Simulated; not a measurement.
# Bi2As2O8, r2SCAN: a self-consistent calculation at fixed positions

Program: an electronic-structure code (development build), plane waves with its own PAW datasets. The cell matches entry 9007425 of the Crystallography Open Database, at 0.998 times its volume per atom.

## Input

Lengths are in Å, energies in eV and positions fractional. Keys for the starting density, mixing and convergence are left out.

```yaml
crystal:
  lattice:
    - [0.0, 5.07584, 0.0]
    - [5.07584, 0.0, 0.0]
    - [2.53792, 2.53792, -5.845209]
  atoms:
    - { symbol: Bi, position: [0.5, 0.5, 0.0] }
    - { symbol: Bi, position: [0.25, 0.75, 0.5] }
    - { symbol: As, position: [0.0, 0.0, 0.0] }
    - { symbol: As, position: [0.75, 0.25, 0.5] }
    - { symbol: O, position: [0.229, 0.293, 0.84] }
    - { symbol: O, position: [0.043, 0.181, 0.34] }
    - { symbol: O, position: [0.931, 0.867, 0.84] }
    - { symbol: O, position: [0.617, 0.479, 0.34] }
    - { symbol: O, position: [0.521, 0.957, 0.66] }
    - { symbol: O, position: [0.707, 0.069, 0.16] }
    - { symbol: O, position: [0.819, 0.383, 0.66] }
    - { symbol: O, position: [0.133, 0.771, 0.16] }
kpoints:
  mp_grid: { grid: [4, 4, 3], shift: [0.5, 0.5, 0.0] }
magnetization:
  spin_polarized: false
scf:
  occupations: { method: fermi_dirac }
  lower_state_search: "off"
hamiltonian:
  pseudopotentials: { kind: paw }
  xc: r2scan
basis:
  ecutwfc: 500
```

## Result

- Free energy: -39094.4353 eV per cell, -3257.8696 eV per atom (its zero depends on the PAW datasets)
- Energy extrapolated to zero smearing: -39094.4353 eV per cell
- Valence electrons: 108
- k-points at the start of the run: 24
- Spin: not polarised

Electrons near each atom are the smooth valence density's integral over a sphere (radii in Å: Bi 1.40, As 1.40, O 0.95). The spheres may overlap, only waves up to 11 Å⁻¹ are summed, and the values aren't ionic charges.

| Atom | Electrons |
|---|---|
| Bi 1 | 12.36 |
| Bi 2 | 12.36 |
| As 3 | 17.93 |
| As 4 | 17.93 |
| O 5 | 5.90 |
| O 6 | 5.90 |
| O 7 | 5.90 |
| O 8 | 5.90 |
| O 9 | 5.90 |
| O 10 | 5.90 |
| O 11 | 5.90 |
| O 12 | 5.90 |

Long-wave Fourier components of the smooth valence density, as its integral over the cell times exp(-iG·r), in electrons:

| h k l | d, Å | Re | Im |
|---|---|---|---|
| 0 1 0 | 4.656 | 7.18 | -7.18 |
| 0 1 1 | 4.656 | 7.18 | 7.18 |
| 1 0 0 | 4.656 | 7.18 | 7.18 |
| 1 0 1 | 4.656 | 7.18 | -7.18 |
| 0 1 2 | 3.091 | 5.69 | -5.69 |
| 0 1 -1 | 3.091 | 5.69 | 5.69 |
| 1 0 2 | 3.091 | 5.69 | 5.69 |
| 1 0 -1 | 3.091 | 5.69 | -5.69 |
| 1 1 0 | 3.059 | 38.2 | 0.00 |
| 1 1 2 | 3.059 | 38.2 | 0.00 |
| 1 -1 1 | 3.059 | 38.2 | 0.00 |
| 1 -1 -1 | 3.059 | 38.2 | 0.00 |
| 0 0 2 | 2.923 | 19.3 | 0.00 |
| 0 2 1 | 2.538 | 11.4 | 0.00 |

This state isn't known to be the ground state.
